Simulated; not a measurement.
# PrAg, HSE06: a self-consistent calculation at fixed positions

Program: an electronic-structure code (development build), plane waves with its own PAW datasets. The cell matches entry 1509512 of the Crystallography Open Database, at 1.013 times its volume per atom.

## Input

Lengths are in Å, energies in eV and positions fractional. Keys for the starting density, mixing and convergence are left out.

```yaml
crystal:
  lattice:
    - [3.75116016, 0.0, 0.0]
    - [0.0, 3.75116016, 0.0]
    - [0.0, 0.0, 3.75116016]
  atoms:
    - { symbol: Pr, position: [0.5, 0.5, 0.5] }
    - { symbol: Ag, position: [0.0, 0.0, 0.0] }
kpoints:
  mp_grid: { grid: [3, 3, 3], shift: [0, 0, 0] }
magnetization:
  spin_polarized: false
scf:
  occupations: { method: gaussian, width: 0.0337 }
hamiltonian:
  pseudopotentials: { kind: paw }
  xc: hse06
basis:
  ecutwfc: 420
```

## Result

The hybrid ran on the mesh above. Its free energy and density were then corrected to a 5×5×5 mesh, by adding the change that a PBE run showed between the two meshes.

- Free energy: -14530.2135 eV per cell, -7265.1068 eV per atom (its zero depends on the PAW datasets)
- Valence electrons: 32
- Spin: not polarised

Electrons near each atom are the smooth valence density's integral over a sphere (radii in Å: Pr 1.40, Ag 1.40). The spheres may overlap, only waves up to 11 Å⁻¹ are summed, and the values aren't ionic charges.

| Atom | Electrons |
|---|---|
| Pr 1 | 10.34 |
| Ag 2 | 18.12 |

Long-wave Fourier components of the smooth valence density, as its integral over the cell times exp(-iG·r), in electrons:

| h k l | d, Å | Re | Im |
|---|---|---|---|
| 0 0 1 | 3.751 | 7.31 | 0.00 |
| 0 1 0 | 3.751 | 7.31 | 0.00 |
| 1 0 0 | 3.751 | 7.31 | 0.00 |
| 0 1 1 | 2.652 | 16.0 | 0.00 |
| 0 1 -1 | 2.652 | 16.0 | 0.00 |
| 1 0 1 | 2.652 | 16.0 | 0.00 |
| 1 0 -1 | 2.652 | 16.0 | 0.00 |
| 1 1 0 | 2.652 | 16.0 | 0.00 |
| 1 -1 0 | 2.652 | 16.0 | 0.00 |
| 1 1 1 | 2.166 | 6.09 | 0.00 |
| 1 1 -1 | 2.166 | 6.04 | 0.00 |
| 1 -1 1 | 2.166 | 6.09 | 0.00 |
| 1 -1 -1 | 2.166 | 6.09 | 0.00 |
| 0 0 2 | 1.876 | 9.50 | 0.00 |

A later search on this cell and these settings reached a state 170 meV per atom lower, so the state above isn't the ground state.
